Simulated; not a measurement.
# O2NaMn, a composed functional: a self-consistent calculation at fixed positions

Program: an electronic-structure code (development build), plane waves with its own PAW datasets. The cell is strained, with displaced atoms. It was generated, and needn't be a real material.

## Input

Lengths are in Å, energies in eV and positions fractional. Keys for the starting density, mixing and convergence are left out.

```yaml
crystal:
  lattice:
    - [0.006311, 2.877997, -0.002095]
    - [2.745644, -1.432787, 0.01306]
    - [-0.575877, 1.441635, -5.255692]
  atoms:
    - { symbol: O, position: [0.30729, 0.786969, 0.18493] }
    - { symbol: O, position: [0.79923, 0.282299, 0.786416] }
    - { symbol: Na, position: [0.468006, 0.442889, 0.495008] }
    - { symbol: Mn, position: [0.95651, 0.000816, 0.990195], spin: 4.5 }
kpoints:
  mp_grid: { grid: [7, 7, 4], shift: [0, 0, 0] }
magnetization:
  spin_polarized: true
scf:
  occupations: { method: fermi_dirac }
hamiltonian:
  pseudopotentials: { kind: paw }
  xc:
    exchange: pbe
    correlation: pbe
    exx: [{ coeff: 0.272, omega: 1.096 }, { coeff: 0.112 }]
basis:
  ecutwfc: 420
```

## Result

- Free energy: -6520.6061 eV per cell, -1630.1515 eV per atom (its zero depends on the PAW datasets)
- Energy extrapolated to zero smearing: -6520.6061 eV per cell
- Valence electrons: 36
- k-points at the start of the run: 99
- Spin: collinear
- Total spin moment of the cell: about 4.0 μB

Electrons near each atom are the smooth valence density's integral over a sphere (radii in Å: O 0.95, Na 1.40, Mn 1.40). The spheres may overlap, only waves up to 11 Å⁻¹ are summed, and the values aren't ionic charges. The spin moments are the program's own, from other spheres that don't overlap.

| Atom | Electrons | Spin moment, μB |
|---|---|---|
| O 1 | 5.80 | 0.09 |
| O 2 | 5.79 | 0.09 |
| Na 3 | 8.64 | 0.00 |
| Mn 4 | 15.30 | 3.12 |

Long-wave Fourier components of the smooth valence density, as the integral over the cell of the density times exp(-iG·r), in electrons:

| h k l | d, Å | Re | Im |
|---|---|---|---|
| 0 0 1 | 5.252 | 8.43 | 0.87 |
| 0 1 0 | 2.731 | 3.76 | -2.36 |
| 0 0 2 | 2.626 | 9.06 | 0.35 |
| 0 1 -1 | 2.545 | 7.81 | 3.70 |
| 1 0 0 | 2.509 | 2.54 | 1.29 |
| 1 -1 1 | 2.501 | 0.06 | 3.89 |
| 1 0 1 | 2.450 | 7.17 | 6.18 |
| 1 -1 0 | 2.440 | 6.91 | 2.44 |
| 0 1 1 | 2.317 | 20.9 | 1.83 |
| 1 0 -1 | 2.115 | 18.9 | 0.03 |
| 1 -1 2 | 2.112 | 18.2 | 2.90 |
| 1 0 2 | 2.013 | -1.67 | 2.08 |
| 0 1 -2 | 2.011 | -1.01 | -1.07 |
| 1 -1 -1 | 2.006 | 0.18 | 3.04 |

This state isn't known to be the ground state.
